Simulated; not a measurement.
# Li2SnAu, r2SCAN: a self-consistent calculation at fixed positions

Program: an electronic-structure code (development build), plane waves with its own PAW datasets. The cell is a known structure type with other elements put in, then strained and with its atoms displaced. It was generated, and needn't be a real material.

## Input

Lengths are in Å, energies in eV and positions fractional. Keys for the starting density, mixing and convergence are left out.

```yaml
crystal:
  lattice:
    - [0.004856, 3.261926, 3.148499]
    - [3.276566, -0.046281, 3.199635]
    - [3.237055, 3.273551, -0.006769]
  atoms:
    - { symbol: Li, position: [0.520652, 0.514523, 0.462007] }
    - { symbol: Sn, position: [0.988027, 0.017837, 0.973037] }
    - { symbol: Au, position: [0.743683, 0.757008, 0.752161] }
    - { symbol: Li, position: [0.275169, 0.234457, 0.257416] }
kpoints:
  mp_grid: { grid: [5, 5, 5], shift: [0.5, 0.5, 0.5] }
magnetization:
  spin_polarized: false
scf:
  occupations: { method: fermi_dirac, width: 0.0781 }
  lower_state_search: "off"
hamiltonian:
  pseudopotentials: { kind: paw }
  xc: r2scan
basis:
  ecutwfc: 500
```

## Result

- Free energy: -19614.4887 eV per cell, -4903.6222 eV per atom (its zero depends on the PAW datasets)
- Energy extrapolated to zero smearing: -19614.4792 eV per cell
- Valence electrons: 39
- k-points at the start of the run: 63
- Spin: not polarised

Electrons near each atom are the smooth valence density's integral over a sphere (radii in Å: Li 1.40, Sn 1.40, Au 1.40). The spheres may overlap, only waves up to 11 Å⁻¹ are summed, and the values aren't ionic charges.

| Atom | Electrons |
|---|---|
| Li 1 | 2.74 |
| Sn 2 | 12.35 |
| Au 3 | 17.94 |
| Li 4 | 2.75 |

Long-wave Fourier components of the smooth valence density, as the integral over the cell of the density times exp(-iG·r), in electrons:

| h k l | d, Å | Re | Im |
|---|---|---|---|
| 0 1 0 | 3.794 | 8.40 | 11.0 |
| 0 0 1 | 3.733 | 7.55 | 12.9 |
| 1 1 1 | 3.723 | 7.42 | -10.5 |
| 1 0 0 | 3.714 | 6.61 | 12.7 |
| 1 0 1 | 3.290 | -4.06 | 2.43 |
| 0 1 1 | 3.254 | -3.82 | 1.40 |
| 1 1 0 | 3.177 | -3.78 | -0.58 |
| 1 -1 0 | 2.326 | 18.1 | 1.44 |
| 0 1 -1 | 2.306 | 17.7 | -2.27 |
| 1 1 2 | 2.302 | 17.7 | 1.71 |
| 1 2 1 | 2.289 | 17.9 | -0.55 |
| 2 1 1 | 2.265 | 17.5 | 0.84 |
| 1 0 -1 | 2.258 | 17.5 | -0.86 |
| 1 -1 1 | 1.994 | 2.48 | 7.04 |

This state isn't known to be the ground state.
